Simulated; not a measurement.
# F6ZrZn, PBE: a self-consistent calculation at fixed positions

Program: an electronic-structure code (development build), plane waves with its own PAW datasets. The cell is a known structure type with other elements put in, then strained and with its atoms displaced. It was generated, and needn't be a real material.

## Input

Lengths are in Å, energies in eV and positions fractional. Keys for the starting density, mixing and convergence are left out.

```yaml
crystal:
  lattice:
    - [2.519214, 4.340692, -0.071854]
    - [-2.384525, 4.262929, 0.042566]
    - [-0.150378, -2.883462, 4.644474]
  atoms:
    - { symbol: F, position: [0.263935, 0.624221, 0.778947] }
    - { symbol: F, position: [0.919543, 0.25347, 0.783118] }
    - { symbol: F, position: [0.621807, 0.920774, 0.766957] }
    - { symbol: F, position: [0.763441, 0.364438, 0.225194] }
    - { symbol: F, position: [0.09714, 0.756356, 0.222287] }
    - { symbol: F, position: [0.366902, 0.095634, 0.218838] }
    - { symbol: Zr, position: [0.990571, 0.015865, 0.008867] }
    - { symbol: Zn, position: [0.49422, 0.504376, 0.494538] }
kpoints:
  mp_grid: { grid: [5, 5, 4], shift: [0.0, 0.5, 0.0] }
magnetization:
  spin_polarized: false
scf:
  occupations: { method: fermi_dirac }
  lower_state_search: "off"
hamiltonian:
  pseudopotentials: { kind: paw }
  xc: pbe
basis:
  ecutwfc: 420
```

## Result

- Free energy: -12358.5550 eV per cell, -1544.8194 eV per atom (its zero depends on the PAW datasets)
- Energy extrapolated to zero smearing: -12358.5550 eV per cell
- Valence electrons: 66
- k-points at the start of the run: 51
- Spin: not polarised

Electrons near each atom are the smooth valence density's integral over a sphere (radii in Å: F 0.96, Zr 1.40, Zn 1.40). The spheres may overlap, only waves up to 11 Å⁻¹ are summed, and the values aren't ionic charges.

| Atom | Electrons |
|---|---|
| F 1 | 6.77 |
| F 2 | 6.83 |
| F 3 | 6.83 |
| F 4 | 6.87 |
| F 5 | 6.87 |
| F 6 | 6.85 |
| Zr 7 | 12.36 |
| Zn 8 | 11.28 |

Long-wave Fourier components of the smooth valence density, as its integral over the cell times exp(-iG·r), in electrons:

| h k l | d, Å | Re | Im |
|---|---|---|---|
| 0 0 1 | 4.631 | 4.99 | -0.69 |
| 1 1 -1 | 4.114 | 0.41 | 0.47 |
| 1 0 0 | 4.071 | 0.07 | -0.79 |
| 0 1 0 | 4.062 | 0.37 | -1.34 |
| 1 0 -1 | 3.738 | 19.9 | 1.35 |
| 1 1 0 | 3.647 | 19.7 | -0.98 |
| 0 1 -1 | 3.537 | 19.0 | -1.05 |
| 0 1 1 | 2.726 | 10.7 | -1.45 |
| 1 1 -2 | 2.709 | 10.3 | -0.66 |
| 1 0 1 | 2.650 | 11.0 | -0.83 |
| 2 1 -1 | 2.509 | -3.71 | 1.66 |
| 1 -1 0 | 2.449 | -2.06 | 2.01 |
| 1 2 -1 | 2.441 | 0.23 | 0.34 |
| 1 0 -2 | 2.384 | -3.39 | 0.87 |

This state isn't known to be the ground state.
